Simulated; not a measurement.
# H3LiEu, RPBE: a self-consistent calculation at fixed positions

Program: an electronic-structure code (development build), plane waves with its own PAW datasets. The cell is strained, with displaced atoms. It was generated, and needn't be a real material.

## Input

Lengths are in Å, energies in eV and positions fractional. Keys for the starting density, mixing and convergence are left out.

```yaml
crystal:
  lattice:
    - [3.805131, -0.039884, -0.02195]
    - [-0.039884, 3.928019, -0.008811]
    - [-0.02195, -0.008811, 3.762475]
  atoms:
    - { symbol: H, position: [0.494239, 0.009369, 0.001009] }
    - { symbol: H, position: [0.002668, 0.499287, 0.987168] }
    - { symbol: H, position: [0.006881, 0.998616, 0.513842] }
    - { symbol: Li, position: [0.995849, 0.995029, 0.988495] }
    - { symbol: Eu, position: [0.506501, 0.504895, 0.496164] }
kpoints:
  mp_grid: { grid: [5, 5, 5], shift: [0.5, 0.5, 0.5] }
magnetization:
  spin_polarized: false
scf:
  occupations: { method: gaussian, width: 0.0294 }
  lower_state_search: "off"
hamiltonian:
  pseudopotentials: { kind: paw }
  xc: rpbe
basis:
  ecutwfc: 420
```

## Result

- Free energy: -9025.7379 eV per cell, -1805.1476 eV per atom (its zero depends on the PAW datasets)
- Energy extrapolated to zero smearing: -9025.7306 eV per cell
- Valence electrons: 23
- k-points at the start of the run: 63
- Spin: not polarised

Electrons near each atom are the smooth valence density's integral over a sphere (radii in Å: H 0.66, Li 1.40, Eu 1.40). The spheres may overlap, only waves up to 11 Å⁻¹ are summed, and the values aren't ionic charges.

| Atom | Electrons |
|---|---|
| H 1 | 0.64 |
| H 2 | 0.64 |
| H 3 | 0.64 |
| Li 4 | 3.07 |
| Eu 5 | 14.71 |

Long-wave Fourier components of the smooth valence density, as its integral over the cell times exp(-iG·r), in electrons:

| h k l | d, Å | Re | Im |
|---|---|---|---|
| 0 1 0 | 3.927 | -8.72 | 0.39 |
| 1 0 0 | 3.804 | -8.53 | 0.45 |
| 0 0 1 | 3.762 | -8.47 | 0.02 |
| 1 -1 0 | 2.761 | 10.1 | -0.20 |
| 0 1 -1 | 2.723 | 9.93 | -0.61 |
| 0 1 1 | 2.710 | 9.88 | 0.07 |
| 1 1 0 | 2.705 | 9.86 | -0.53 |
| 1 0 -1 | 2.691 | 9.79 | -0.78 |
| 1 0 1 | 2.660 | 9.70 | 0.15 |
| 1 -1 -1 | 2.232 | -7.14 | 0.10 |
| 1 -1 1 | 2.221 | -7.09 | 0.00 |
| 1 1 -1 | 2.208 | -6.99 | 0.67 |
| 1 1 1 | 2.184 | -6.90 | 0.57 |
| 0 2 0 | 1.964 | 8.66 | -0.31 |

This state isn't known to be the ground state.
